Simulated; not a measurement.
# SrAs3ReRh6, PBE: a self-consistent calculation at fixed positions

Program: an electronic-structure code (development build), plane waves with its own PAW datasets. The cell is a crystal's, with a point defect. It was generated, and needn't be a real material.

## Input

Lengths are in Å, energies in eV and positions fractional. Keys for the starting density, mixing and convergence are left out.

```yaml
crystal:
  lattice:
    - [6.946747, -0.000212, 0.000161]
    - [-3.473557, 6.017003, -0.000321]
    - [8.5e-05, -0.000147, 3.681598]
  atoms:
    - { symbol: Sr, position: [0.991783, 0.99735, 0.015041] }
    - { symbol: As, position: [0.788875, 0.176094, 0.526454] }
    - { symbol: As, position: [0.382559, 0.180689, 0.497033] }
    - { symbol: Re, position: [0.80947, 0.609733, 0.486818] }
    - { symbol: Rh, position: [0.537925, 0.466928, 0.005712] }
    - { symbol: Rh, position: [0.937693, 0.457988, 0.000244] }
    - { symbol: Rh, position: [0.532908, 0.074066, 0.988801] }
    - { symbol: As, position: [0.353323, 0.666662, 0.012912] }
    - { symbol: Rh, position: [0.19523, 0.794595, 0.491111] }
    - { symbol: Rh, position: [0.576284, 0.786507, 0.486194] }
    - { symbol: Rh, position: [0.203503, 0.387099, 0.506656] }
kpoints:
  mp_grid: { grid: [3, 3, 5], shift: [0.0, 0.0, 0.5] }
magnetization:
  spin_polarized: false
scf:
  occupations: { method: fermi_dirac }
  lower_state_search: "off"
hamiltonian:
  pseudopotentials: { kind: paw }
  xc: pbe
basis:
  ecutwfc: 420
```

## Result

- Free energy: -67397.9236 eV per cell, -6127.0840 eV per atom (its zero depends on the PAW datasets)
- Energy extrapolated to zero smearing: -67397.8122 eV per cell
- Valence electrons: 172
- k-points at the start of the run: 23
- Spin: not polarised

Electrons near each atom are the smooth valence density's integral over a sphere (radii in Å: Sr 1.40, As 1.40, Re 1.40, Rh 1.40). The spheres may overlap, only waves up to 11 Å⁻¹ are summed, and the values aren't ionic charges.

| Atom | Electrons |
|---|---|
| Sr 1 | 8.40 |
| As 2 | 14.83 |
| As 3 | 14.91 |
| Re 4 | 14.19 |
| Rh 5 | 16.91 |
| Rh 6 | 16.76 |
| Rh 7 | 16.87 |
| As 8 | 15.27 |
| Rh 9 | 16.86 |
| Rh 10 | 17.05 |
| Rh 11 | 16.74 |

Long-wave Fourier components of the smooth valence density, as its integral over the cell times exp(-iG·r), in electrons:

| h k l | d, Å | Re | Im |
|---|---|---|---|
| 0 1 0 | 6.017 | -16.5 | 1.28 |
| 1 -1 0 | 6.016 | -17.6 | 3.68 |
| 1 0 0 | 6.016 | -21.3 | -3.62 |
| 0 0 1 | 3.682 | -15.3 | -1.48 |
| 1 -2 0 | 3.474 | -5.82 | -2.20 |
| 1 1 0 | 3.474 | -4.21 | -1.03 |
| 2 -1 0 | 3.473 | -6.46 | -5.03 |
| 0 1 -1 | 3.140 | -16.1 | -3.96 |
| 1 -1 1 | 3.140 | -8.21 | -4.83 |
| 0 1 1 | 3.140 | -6.77 | -0.85 |
| 1 0 1 | 3.140 | -9.39 | 6.99 |
| 1 0 -1 | 3.140 | -6.37 | 5.56 |
| 1 -1 -1 | 3.140 | -6.18 | -0.05 |
| 0 2 0 | 3.008 | -2.92 | -10.1 |

This state isn't known to be the ground state.
